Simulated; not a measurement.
# V2Na2F4O4, r2SCAN: a self-consistent calculation at fixed positions

Program: an electronic-structure code (development build), plane waves with its own PAW datasets. The cell is strained, with displaced atoms. It was generated, and needn't be a real material.

## Input

Lengths are in Å, energies in eV and positions fractional. Keys for the starting density, mixing and convergence are left out.

```yaml
crystal:
  lattice:
    - [6.45903767, 0.00111766, 0.00070223]
    - [0.00063613, 3.67587646, 0.00117321]
    - [-2.53945608, 0.00174376, 6.83306164]
  atoms:
    - { symbol: V, position: [0.36537381, 0.24208393, 0.28610858] }
    - { symbol: V, position: [0.63849783, 0.74829856, 0.71518545] }
    - { symbol: Na, position: [0.1397905, 0.24628038, 0.71187914] }
    - { symbol: Na, position: [0.86523071, 0.75300823, 0.28610972] }
    - { symbol: F, position: [0.12157492, 0.24007226, 0.38387776] }
    - { symbol: F, position: [0.87845464, 0.75018678, 0.62321023] }
    - { symbol: F, position: [0.63742382, 0.25686957, 0.25763713] }
    - { symbol: F, position: [0.35498211, 0.75469602, 0.73717532] }
    - { symbol: O, position: [0.59468173, 0.24920288, 0.63824414] }
    - { symbol: O, position: [0.40807078, 0.74721485, 0.35692469] }
    - { symbol: O, position: [0.21151338, 0.24005772, 0.05651317] }
    - { symbol: O, position: [0.7848244, 0.7495834, 0.93917253] }
kpoints:
  mp_grid: { grid: [3, 5, 3], shift: [0.5, 0.0, 0.5] }
magnetization:
  spin_polarized: false
scf:
  occupations: { method: fermi_dirac }
  lower_state_search: "off"
hamiltonian:
  pseudopotentials: { kind: paw }
  xc: r2scan
basis:
  ecutwfc: 500
```

## Result

- Free energy: -14336.1224 eV per cell, -1194.6769 eV per atom (its zero depends on the PAW datasets)
- Energy extrapolated to zero smearing: -14336.1224 eV per cell
- Valence electrons: 96
- k-points at the start of the run: 23
- Spin: not polarised

Electrons near each atom are the smooth valence density's integral over a sphere (radii in Å: V 1.40, Na 1.40, F 0.96, O 0.95). The spheres may overlap, only waves up to 11 Å⁻¹ are summed, and the values aren't ionic charges.

| Atom | Electrons |
|---|---|
| V 1 | 13.88 |
| V 2 | 14.03 |
| Na 3 | 8.32 |
| Na 4 | 8.28 |
| F 5 | 6.74 |
| F 6 | 6.75 |
| F 7 | 6.75 |
| F 8 | 6.74 |
| O 9 | 5.69 |
| O 10 | 5.70 |
| O 11 | 5.67 |
| O 12 | 5.74 |

Long-wave Fourier components of the smooth valence density, as its integral over the cell times exp(-iG·r), in electrons:

| h k l | d, Å | Re | Im |
|---|---|---|---|
| 0 0 1 | 6.833 | -16.2 | 0.25 |
| 1 0 0 | 6.055 | -9.70 | -0.12 |
| 1 0 -1 | 5.603 | 11.6 | -0.20 |
| 1 0 1 | 3.906 | -5.31 | 0.72 |
| 0 1 0 | 3.676 | 1.20 | 0.03 |
| 1 0 -2 | 3.552 | 6.74 | -0.33 |
| 0 0 2 | 3.417 | -33.9 | -0.31 |
| 0 1 1 | 3.238 | -18.6 | -0.11 |
| 0 1 -1 | 3.236 | 18.3 | 0.52 |
| 2 0 -1 | 3.213 | -24.9 | 1.57 |
| 1 1 0 | 3.143 | -25.3 | -0.83 |
| 1 -1 0 | 3.141 | 26.1 | -1.56 |
| 1 -1 -1 | 3.073 | 15.2 | -0.19 |
| 1 1 -1 | 3.073 | -14.9 | 0.51 |

This state isn't known to be the ground state.
